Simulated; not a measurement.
# H8Nb4, a composed functional: a self-consistent calculation at fixed positions

Program: an electronic-structure code (development build), plane waves with its own PAW datasets. The cell is a crystal's, with a point defect. It was generated, and needn't be a real material.

## Input

Lengths are in Å, energies in eV and positions fractional. Keys for the starting density, mixing and convergence are left out.

```yaml
crystal:
  lattice:
    - [-2.348239, 4.496749, 2.250498]
    - [2.331956, -2.354588, 4.69714]
    - [2.417258, 2.314285, -0.062803]
  atoms:
    - { symbol: H, position: [0.976552, 0.981427, 0.966714] }
    - { symbol: Nb, position: [0.013608, 0.497901, 0.400193] }
    - { symbol: Nb, position: [0.492818, 0.758706, 0.780001] }
    - { symbol: Nb, position: [0.519685, 0.271961, 0.200199] }
    - { symbol: H, position: [0.130059, 0.222982, 0.412529] }
    - { symbol: H, position: [0.131656, 0.690285, 0.903328] }
    - { symbol: H, position: [0.640082, 0.91625, 0.235013] }
    - { symbol: H, position: [0.64083, 0.444499, 0.727418] }
    - { symbol: H, position: [0.391065, 0.554962, 0.329943] }
    - { symbol: H, position: [0.375931, 0.073364, 0.826728] }
    - { symbol: H, position: [0.904138, 0.337181, 0.050585] }
    - { symbol: Nb, position: [0.906362, 0.843693, 0.534202] }
kpoints:
  mp_grid: { grid: [4, 3, 6], shift: [0.5, 0.0, 0.5] }
magnetization:
  spin_polarized: false
scf:
  occupations: { method: fermi_dirac, width: 0.0267 }
  lower_state_search: "off"
hamiltonian:
  pseudopotentials: { kind: paw }
  xc: { exchange: { rpbe: 0.28, rpw86: 0.72 }, correlation: pbesol }
basis:
  ecutwfc: 420
```

## Result

- Free energy: -18487.6098 eV per cell, -1540.6342 eV per atom (its zero depends on the PAW datasets)
- Energy extrapolated to zero smearing: -18487.6017 eV per cell
- Valence electrons: 60
- k-points at the start of the run: 36
- Spin: not polarised

Electrons near each atom are the smooth valence density's integral over a sphere (radii in Å: H 0.66, Nb 1.40). The spheres may overlap, only waves up to 11 Å⁻¹ are summed, and the values aren't ionic charges.

| Atom | Electrons |
|---|---|
| H 1 | 0.75 |
| Nb 2 | 12.05 |
| Nb 3 | 11.85 |
| Nb 4 | 11.34 |
| H 5 | 0.71 |
| H 6 | 0.74 |
| H 7 | 0.71 |
| H 8 | 0.76 |
| H 9 | 0.76 |
| H 10 | 0.70 |
| H 11 | 0.78 |
| Nb 12 | 12.29 |

Long-wave Fourier components of the smooth valence density, as its integral over the cell times exp(-iG·r), in electrons:

| h k l | d, Å | Re | Im |
|---|---|---|---|
| 0 1 0 | 5.658 | -5.43 | 8.16 |
| 1 0 0 | 5.293 | -1.18 | 5.20 |
| 1 -1 0 | 4.258 | -1.06 | -2.16 |
| 1 1 0 | 3.565 | -5.59 | 7.76 |
| 0 0 1 | 3.241 | -8.24 | -2.45 |
| 1 0 1 | 3.135 | -13.8 | -6.09 |
| 0 1 1 | 2.861 | -11.2 | 0.11 |
| 0 2 0 | 2.829 | -7.64 | 8.66 |
| 1 -1 1 | 2.823 | -10.6 | 4.41 |
| 0 1 -1 | 2.767 | 15.1 | -11.0 |
| 1 -2 0 | 2.701 | 19.6 | -4.23 |
| 1 1 1 | 2.667 | 16.0 | -2.81 |
| 2 0 0 | 2.647 | 20.1 | 3.06 |
| 2 -1 0 | 2.578 | 1.24 | 2.26 |

This state isn't known to be the ground state.
